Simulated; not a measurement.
# Ho2Cu2As4, r2SCAN +U: a self-consistent calculation at fixed positions

Program: an electronic-structure code (development build), plane waves with its own PAW datasets. The cell matches entry 1536168 of the Crystallography Open Database, at 0.997 times its volume per atom.

## Input

Lengths are in Å, energies in eV and positions fractional. Keys for the starting density, mixing and convergence are left out.

```yaml
crystal:
  lattice:
    - [3.86409805, 0.0, 0.0]
    - [0.0, 3.86409805, 0.0]
    - [0.0, 0.0, 9.79410994]
  atoms:
    - { symbol: Ho, position: [0.25, 0.25, 0.23713], spin: 4.0 }
    - { symbol: Ho, position: [0.75, 0.75, 0.76287], spin: 4.0 }
    - { symbol: Cu, position: [0.75, 0.25, 0.5], spin: 1.0 }
    - { symbol: Cu, position: [0.25, 0.75, 0.5], spin: 1.0 }
    - { symbol: As, position: [0.75, 0.25, 0.0] }
    - { symbol: As, position: [0.25, 0.75, 0.0] }
    - { symbol: As, position: [0.75, 0.75, 0.33768] }
    - { symbol: As, position: [0.25, 0.25, 0.66232] }
kpoints:
  mp_grid: { grid: [5, 5, 2], shift: [0.0, 0.0, 0.5] }
magnetization:
  spin_polarized: true
scf:
  occupations: { method: cold, width: 0.227 }
hamiltonian:
  pseudopotentials: { kind: paw }
  xc: r2scan
  hubbard:
    projectors: all-electron-ortho-atomic
    sites:
      - { species: Cu, l: d, u_eff: 5.4 }
      - { species: Ho, l: f, u_eff: 2.43 }
basis:
  ecutwfc: 500
```

## Result

- Free energy: -55390.6410 eV per cell, -6923.8301 eV per atom (its zero depends on the PAW datasets)
- Energy extrapolated to zero smearing: -55390.6438 eV per cell
- Valence electrons: 140
- k-points at the start of the run: 25 (the crystal's symmetry wasn't imposed)
- Spin: collinear
- Total spin moment of the cell: about 8.0 μB

Electrons near each atom are the smooth valence density's integral over a sphere (radii in Å: Ho 1.40, Cu 1.40, As 1.40). The spheres may overlap, only waves up to 11 Å⁻¹ are summed, and the values aren't ionic charges. The spin moments are the program's own, from other spheres that don't overlap.

| Atom | Electrons | Spin moment, μB |
|---|---|---|
| Ho 1 | 18.78 | 4.01 |
| Ho 2 | 18.78 | 4.01 |
| Cu 3 | 18.78 | -0.01 |
| Cu 4 | 18.78 | -0.01 |
| As 5 | 14.12 | -0.03 |
| As 6 | 14.12 | -0.03 |
| As 7 | 14.40 | -0.02 |
| As 8 | 14.40 | -0.02 |

Long-wave Fourier components of the smooth valence density, as the integral over the cell of the density times exp(-iG·r), in electrons:

| h k l | d, Å | Re | Im |
|---|---|---|---|
| 0 0 1 | 9.794 | -20.1 | 0.00 |
| 0 0 2 | 4.897 | 13.9 | 0.00 |
| 0 1 1 | 3.595 | -10.6 | 0.00 |
| 0 1 -1 | 3.595 | 10.6 | 0.00 |
| 1 0 1 | 3.595 | -10.6 | 0.00 |
| 1 0 -1 | 3.595 | 10.6 | 0.00 |
| 0 0 3 | 3.265 | 5.13 | 0.00 |
| 0 1 2 | 3.034 | -22.5 | 0.00 |
| 0 1 -2 | 3.034 | 22.5 | 0.00 |
| 1 0 2 | 3.034 | -22.5 | 0.00 |
| 1 0 -2 | 3.034 | 22.5 | 0.00 |
| 1 1 0 | 2.732 | 3.08 | 0.00 |
| 1 -1 0 | 2.732 | -3.09 | 0.00 |
| 1 1 1 | 2.632 | -1.43 | 0.00 |

This state isn't known to be the ground state. An open f shell has many self-consistent states, and a run often ends in a higher one.
